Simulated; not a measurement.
# EuPd5, a composed functional: a self-consistent calculation at fixed positions

Program: an electronic-structure code (development build), plane waves with its own PAW datasets. The cell is a known structure type with other elements put in, at an estimated volume. It was generated, and needn't be a real material.

## Input

Lengths are in Å, energies in eV and positions fractional. Keys for the starting density, mixing and convergence are left out.

```yaml
crystal:
  lattice:
    - [2.659773, 4.60686, 0.0]
    - [-2.659773, 4.60686, 0.0]
    - [0.0, 0.0, 4.365604]
  atoms:
    - { symbol: Eu, position: [0.0, 0.0, 0.0] }
    - { symbol: Pd, position: [0.5, 0.5, 0.5] }
    - { symbol: Pd, position: [0.5, 0.0, 0.5] }
    - { symbol: Pd, position: [0.0, 0.5, 0.5] }
    - { symbol: Pd, position: [0.3333, 0.3334, 0.0] }
    - { symbol: Pd, position: [0.6666, 0.6667, 0.0] }
kpoints:
  mp_grid: { grid: [2, 2, 3], shift: [0, 0, 0] }
magnetization:
  spin_polarized: false
scf:
  occupations: { method: cold, width: 0.0413 }
hamiltonian:
  pseudopotentials: { kind: paw }
  xc:
    exchange: pbe
    correlation: pbe
    exx: { coeff: 0.169, omega: 0.245 }
basis:
  ecutwfc: 420
```

## Result

The hybrid ran on the mesh above. Its free energy and density were then corrected to a 4×4×4 mesh, by adding the change that a PBE run showed between the two meshes.

- Free energy: -43635.7398 eV per cell, -7272.6233 eV per atom (its zero depends on the PAW datasets)
- Valence electrons: 107
- Spin: not polarised

Electrons near each atom are the smooth valence density's integral over a sphere (radii in Å: Eu 1.40, Pd 1.40). The spheres may overlap, only waves up to 11 Å⁻¹ are summed, and the values aren't ionic charges.

| Atom | Electrons |
|---|---|
| Eu 1 | 14.50 |
| Pd 2 | 17.45 |
| Pd 3 | 17.46 |
| Pd 4 | 17.47 |
| Pd 5 | 17.45 |
| Pd 6 | 17.45 |

Long-wave Fourier components of the smooth valence density, as the integral over the cell of the density times exp(-iG·r), in electrons:

| h k l | d, Å | Re | Im |
|---|---|---|---|
| 0 1 0 | 4.607 | -17.0 | 0.00 |
| 1 0 0 | 4.607 | -17.0 | 0.00 |
| 1 1 0 | 4.607 | -17.0 | 0.00 |
| 0 0 1 | 4.366 | -2.08 | 0.00 |
| 0 1 1 | 3.169 | 9.92 | 0.00 |
| 0 1 -1 | 3.169 | 9.92 | 0.00 |
| 1 0 1 | 3.169 | 9.90 | 0.00 |
| 1 0 -1 | 3.169 | 9.90 | 0.00 |
| 1 1 1 | 3.169 | 9.95 | 0.00 |
| 1 1 -1 | 3.169 | 9.94 | 0.00 |
| 1 -1 0 | 2.660 | 18.7 | 0.01 |
| 1 2 0 | 2.660 | 18.8 | -0.01 |
| 2 1 0 | 2.660 | 18.7 | 0.01 |
| 0 2 0 | 2.303 | 25.0 | 0.01 |

This state isn't known to be the ground state. Spin polarisation was switched off, and a magnetic state may lie much lower.
